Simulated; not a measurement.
# Mg6Pt2, PBE: a self-consistent calculation at fixed positions

Program: an electronic-structure code (development build), plane waves with its own PAW datasets. The cell is strained, with displaced atoms. It was generated, and needn't be a real material.

## Input

Lengths are in Å, energies in eV and positions fractional. Keys for the starting density, mixing and convergence are left out.

```yaml
crystal:
  lattice:
    - [4.583304, 0.097287, -0.041763]
    - [-2.207399, 3.866412, 0.031684]
    - [-0.075934, 0.022679, 8.518546]
  atoms:
    - { symbol: Mg, position: [0.026178, 0.995481, 0.251599] }
    - { symbol: Mg, position: [0.991904, 0.979859, 0.768078] }
    - { symbol: Pt, position: [0.345019, 0.687735, 0.260345] }
    - { symbol: Pt, position: [0.687767, 0.311626, 0.760131] }
    - { symbol: Mg, position: [0.349738, 0.674338, 0.592718] }
    - { symbol: Mg, position: [0.681359, 0.344557, 0.080039] }
    - { symbol: Mg, position: [0.361903, 0.659733, 0.920396] }
    - { symbol: Mg, position: [0.682286, 0.351761, 0.424055] }
kpoints:
  mp_grid: { grid: [5, 5, 2], shift: [0.0, 0.5, 0.5] }
magnetization:
  spin_polarized: false
scf:
  occupations: { method: fermi_dirac }
  lower_state_search: "off"
hamiltonian:
  pseudopotentials: { kind: paw }
  xc: pbe
basis:
  ecutwfc: 420
```

## Result

- Free energy: -36593.0253 eV per cell, -4574.1282 eV per atom (its zero depends on the PAW datasets)
- Energy extrapolated to zero smearing: -36592.9663 eV per cell
- Valence electrons: 96
- k-points at the start of the run: 25
- Spin: not polarised

Electrons near each atom are the smooth valence density's integral over a sphere (radii in Å: Mg 1.40, Pt 1.40). The spheres may overlap, only waves up to 11 Å⁻¹ are summed, and the values aren't ionic charges.

| Atom | Electrons |
|---|---|
| Mg 1 | 9.21 |
| Mg 2 | 9.23 |
| Pt 3 | 17.02 |
| Pt 4 | 17.05 |
| Mg 5 | 9.00 |
| Mg 6 | 9.01 |
| Mg 7 | 9.03 |
| Mg 8 | 8.98 |

Long-wave Fourier components of the smooth valence density, as its integral over the cell times exp(-iG·r), in electrons:

| h k l | d, Å | Re | Im |
|---|---|---|---|
| 0 0 1 | 8.517 | 1.24 | 0.78 |
| 0 0 2 | 4.259 | -27.1 | 4.74 |
| 1 0 0 | 4.028 | -13.4 | 2.39 |
| 0 1 0 | 3.912 | -11.4 | 2.02 |
| 1 -1 0 | 3.881 | -15.0 | 0.59 |
| 1 0 -1 | 3.660 | 11.5 | 0.97 |
| 1 0 1 | 3.623 | -10.7 | 1.93 |
| 0 1 1 | 3.563 | 10.1 | -1.30 |
| 1 -1 -1 | 3.556 | -3.47 | 0.95 |
| 0 1 -1 | 3.547 | -9.29 | -1.71 |
| 1 -1 1 | 3.507 | 6.09 | -1.67 |
| 1 0 -2 | 2.946 | -10.5 | 1.25 |
| 1 0 2 | 2.908 | -11.9 | 2.26 |
| 1 -1 -2 | 2.895 | -6.77 | -1.65 |

This state isn't known to be the ground state.
